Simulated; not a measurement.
# K4P4Na2In2, a composed functional: a self-consistent calculation at fixed positions

Program: an electronic-structure code (development build), plane waves with its own PAW datasets. The cell is a known structure type with other elements put in, at an estimated volume, with no exact symmetry. It was generated, and needn't be a real material.

## Input

Lengths are in Å, energies in eV and positions fractional. Keys for the starting density, mixing and convergence are left out.

```yaml
crystal:
  lattice:
    - [0.01858126, 0.08224648, 6.49444298]
    - [6.57199614, -0.01750115, 0.01864222]
    - [3.25710247, 7.27869565, -3.1454686]
  atoms:
    - { symbol: K, position: [0.848174, 0.413013, 0.638775] }
    - { symbol: K, position: [0.185856, 0.563763, 0.362013] }
    - { symbol: K, position: [0.697447, 0.07036, 0.360735] }
    - { symbol: K, position: [0.319429, 0.960224, 0.645218] }
    - { symbol: P, position: [0.607744, 0.634753, 0.188803] }
    - { symbol: P, position: [0.4021, 0.374881, 0.810417] }
    - { symbol: P, position: [0.895147, 0.824863, 0.808784] }
    - { symbol: P, position: [0.09577, 0.193151, 0.188179] }
    - { symbol: Na, position: [0.271802, 0.000934, 0.012089] }
    - { symbol: Na, position: [0.761299, 0.979698, 0.028463] }
    - { symbol: In, position: [0.733252, 0.500518, 0.999333] }
    - { symbol: In, position: [0.28295, 0.477186, 0.013959] }
kpoints:
  mp_grid: { grid: [3, 3, 3], shift: [0.5, 0.5, 0.0] }
magnetization:
  spin_polarized: false
scf:
  occupations: { method: fermi_dirac }
  lower_state_search: "off"
hamiltonian:
  pseudopotentials: { kind: paw }
  xc: { exchange: { rpbe: 0.24, rpw86: 0.76 }, correlation: pbesol }
basis:
  ecutwfc: 420
```

## Result

- Free energy: -23585.3129 eV per cell, -1965.4427 eV per atom (its zero depends on the PAW datasets)
- Energy extrapolated to zero smearing: -23585.3127 eV per cell
- Valence electrons: 100
- k-points at the start of the run: 14
- Spin: not polarised

Electrons near each atom are the smooth valence density's integral over a sphere (radii in Å: K 1.40, P 1.39, Na 1.40, In 1.40). The spheres may overlap, only waves up to 11 Å⁻¹ are summed, and the values aren't ionic charges.

| Atom | Electrons |
|---|---|
| K 1 | 7.85 |
| K 2 | 7.85 |
| K 3 | 7.86 |
| K 4 | 7.85 |
| P 5 | 4.59 |
| P 6 | 4.58 |
| P 7 | 4.39 |
| P 8 | 4.51 |
| Na 9 | 8.42 |
| Na 10 | 8.45 |
| In 11 | 11.64 |
| In 12 | 11.63 |

Long-wave Fourier components of the smooth valence density, as its integral over the cell times exp(-iG·r), in electrons:

| h k l | d, Å | Re | Im |
|---|---|---|---|
| 0 0 1 | 7.327 | 26.3 | -2.78 |
| 0 1 0 | 6.009 | -7.38 | -2.84 |
| 1 0 0 | 5.993 | -2.14 | 0.17 |
| 0 1 1 | 5.984 | -7.13 | 0.94 |
| 1 0 -1 | 5.881 | -5.81 | 0.04 |
| 1 1 0 | 4.632 | -1.59 | 0.17 |
| 1 -1 -1 | 4.606 | 3.11 | -0.74 |
| 1 0 1 | 3.952 | -3.63 | 0.64 |
| 1 1 1 | 3.941 | 9.90 | -1.52 |
| 1 -1 0 | 3.938 | -2.63 | 1.32 |
| 0 1 -1 | 3.930 | -4.37 | 0.93 |
| 0 1 2 | 3.910 | -5.25 | -2.97 |
| 1 1 -1 | 3.890 | -9.15 | 0.83 |
| 1 -1 -2 | 3.861 | 9.80 | -1.14 |

This state isn't known to be the ground state.
